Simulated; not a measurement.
# Cl2B2N2H9O, a composed functional: a self-consistent calculation at fixed positions

Program: an electronic-structure code (development build), plane waves with its own PAW datasets. The cell is a crystal's, with a point defect. It was generated, and needn't be a real material.

## Input

Lengths are in Å, energies in eV and positions fractional. Keys for the starting density, mixing and convergence are left out.

```yaml
crystal:
  lattice:
    - [3.552321, 3.067318, 0.022422]
    - [3.45452, -2.95664, -0.052832]
    - [0.037616, -0.105344, -8.387934]
  atoms:
    - { symbol: Cl, position: [0.665343, 0.343905, 0.157181] }
    - { symbol: Cl, position: [0.34863, 0.656454, 0.65841] }
    - { symbol: B, position: [0.854237, 0.14361, 0.974741] }
    - { symbol: B, position: [0.14949, 0.860207, 0.471478] }
    - { symbol: "N", position: [0.107773, 0.885276, 0.050641] }
    - { symbol: "N", position: [0.901331, 0.110165, 0.547073] }
    - { symbol: H, position: [0.964042, 0.319319, 0.909685] }
    - { symbol: H, position: [0.035312, 0.695338, 0.405958] }
    - { symbol: H, position: [0.687258, 0.027034, 0.913161] }
    - { symbol: O, position: [0.326369, 0.970068, 0.411918] }
    - { symbol: H, position: [0.217059, 0.780971, 0.950832] }
    - { symbol: H, position: [0.785259, 0.220909, 0.445836] }
    - { symbol: H, position: [0.010892, 0.746599, 0.115874] }
    - { symbol: H, position: [0.995186, 0.246228, 0.615948] }
    - { symbol: H, position: [0.257214, 0.984903, 0.115063] }
    - { symbol: H, position: [0.755574, 0.016075, 0.609161] }
kpoints:
  mp_grid: { grid: [4, 4, 2], shift: [0.5, 0.0, 0.5] }
magnetization:
  spin_polarized: false
scf:
  occupations: { method: cold, width: 0.0543 }
  lower_state_search: "off"
hamiltonian:
  pseudopotentials: { kind: paw }
  xc: { exchange: r2scan, correlation: pbesol }
basis:
  ecutwfc: 500
```

## Result

- Free energy: -3978.6210 eV per cell, -248.6638 eV per atom (its zero depends on the PAW datasets)
- Energy extrapolated to zero smearing: -3978.6190 eV per cell
- Valence electrons: 45
- k-points at the start of the run: 16
- Spin: not polarised

Electrons near each atom are the smooth valence density's integral over a sphere (radii in Å: Cl 1.28, B 1.15, N 1.02, H 0.66, O 0.95). The spheres may overlap, only waves up to 11 Å⁻¹ are summed, and the values aren't ionic charges.

| Atom | Electrons |
|---|---|
| Cl 1 | 6.30 |
| Cl 2 | 6.28 |
| B 3 | 3.56 |
| B 4 | 5.42 |
| N 5 | 5.55 |
| N 6 | 5.58 |
| H 7 | 0.86 |
| H 8 | 0.81 |
| H 9 | 0.86 |
| O 10 | 5.98 |
| H 11 | 0.86 |
| H 12 | 0.84 |
| H 13 | 1.01 |
| H 14 | 0.98 |
| H 15 | 0.90 |
| H 16 | 0.98 |

Long-wave Fourier components of the smooth valence density, as its integral over the cell times exp(-iG·r), in electrons:

| h k l | d, Å | Re | Im |
|---|---|---|---|
| 0 0 1 | 8.386 | -4.08 | -2.77 |
| 1 0 0 | 4.640 | 4.08 | -3.85 |
| 0 1 0 | 4.495 | 10.4 | 0.79 |
| 0 0 2 | 4.193 | 11.2 | -7.40 |
| 1 0 -1 | 4.083 | 0.64 | 4.45 |
| 1 0 1 | 4.037 | 3.05 | 6.08 |
| 0 1 1 | 4.003 | -6.42 | -4.39 |
| 0 1 -1 | 3.921 | -1.30 | 0.36 |
| 1 1 0 | 3.502 | 18.8 | -4.47 |
| 1 1 1 | 3.242 | -0.96 | 4.23 |
| 1 1 -1 | 3.221 | 2.89 | 3.05 |
| 1 0 -2 | 3.131 | 4.64 | -0.78 |
| 0 1 2 | 3.105 | 9.60 | 4.83 |
| 1 0 2 | 3.091 | 10.5 | -2.30 |

This state isn't known to be the ground state.
